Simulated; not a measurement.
# Mn4Au4Sb4, r2SCAN: a self-consistent calculation at fixed positions

Program: an electronic-structure code (development build), plane waves with its own PAW datasets. The cell is strained, with displaced atoms. It was generated, and needn't be a real material.

## Input

Lengths are in Å, energies in eV and positions fractional. Keys for the starting density, mixing and convergence are left out.

```yaml
crystal:
  lattice:
    - [-3.131375, 3.130264, 6.261513]
    - [3.13131, -3.130942, 6.261819]
    - [3.131898, 3.131159, -0.000186]
  atoms:
    - { symbol: Mn, position: [0.214091, 0.257617, 0.986408] }
    - { symbol: Mn, position: [0.254582, 0.733457, 0.554047] }
    - { symbol: Mn, position: [0.755647, 0.228635, 0.495546] }
    - { symbol: Mn, position: [0.740355, 0.752444, 0.996538] }
    - { symbol: Au, position: [0.120267, 0.134775, 0.471695] }
    - { symbol: Au, position: [0.104379, 0.628837, 0.997688] }
    - { symbol: Au, position: [0.600047, 0.127781, 0.94692] }
    - { symbol: Au, position: [0.63569, 0.598321, 0.471631] }
    - { symbol: Sb, position: [0.022952, 0.009502, 0.986898] }
    - { symbol: Sb, position: [0.009017, 0.498644, 0.464603] }
    - { symbol: Sb, position: [0.507616, 0.981076, 0.534323] }
    - { symbol: Sb, position: [0.472653, 0.50124, 0.002678] }
kpoints:
  mp_grid: { grid: [3, 3, 4], shift: [0.0, 0.0, 0.0] }
magnetization:
  spin_polarized: false
scf:
  occupations: { method: fermi_dirac }
  lower_state_search: "off"
hamiltonian:
  pseudopotentials: { kind: paw }
  xc: r2scan
basis:
  ecutwfc: 500
```

## Result

- Free energy: -94253.6015 eV per cell, -7854.4668 eV per atom (its zero depends on the PAW datasets)
- Energy extrapolated to zero smearing: -94253.1525 eV per cell
- Valence electrons: 196
- k-points at the start of the run: 19
- Spin: not polarised

Electrons near each atom are the smooth valence density's integral over a sphere (radii in Å: Mn 1.40, Au 1.40, Sb 1.40). The spheres may overlap, only waves up to 11 Å⁻¹ are summed, and the values aren't ionic charges.

| Atom | Electrons |
|---|---|
| Mn 1 | 14.37 |
| Mn 2 | 14.24 |
| Mn 3 | 14.20 |
| Mn 4 | 14.20 |
| Au 5 | 18.22 |
| Au 6 | 18.22 |
| Au 7 | 18.16 |
| Au 8 | 18.08 |
| Sb 9 | 13.19 |
| Sb 10 | 13.25 |
| Sb 11 | 13.25 |
| Sb 12 | 13.17 |

Long-wave Fourier components of the smooth valence density, as its integral over the cell times exp(-iG·r), in electrons:

| h k l | d, Å | Re | Im |
|---|---|---|---|
| 0 1 0 | 7.231 | -2.71 | -2.02 |
| 1 0 0 | 7.230 | 3.33 | -3.23 |
| 1 1 0 | 6.262 | -3.22 | -1.64 |
| 0 0 1 | 4.429 | 0.85 | 5.67 |
| 1 -1 0 | 4.428 | -0.32 | 4.78 |
| 1 0 -1 | 3.777 | -1.13 | 1.89 |
| 0 1 1 | 3.777 | -0.20 | 10.3 |
| 0 1 -1 | 3.776 | 1.87 | -6.53 |
| 1 0 1 | 3.776 | 3.78 | -12.3 |
| 1 2 0 | 3.776 | -4.90 | -3.08 |
| 2 1 0 | 3.776 | -3.18 | -6.63 |
| 1 1 -1 | 3.616 | -0.48 | 45.5 |
| 1 1 1 | 3.616 | -18.4 | 50.0 |
| 0 2 0 | 3.615 | -3.37 | -55.8 |

This state isn't known to be the ground state.
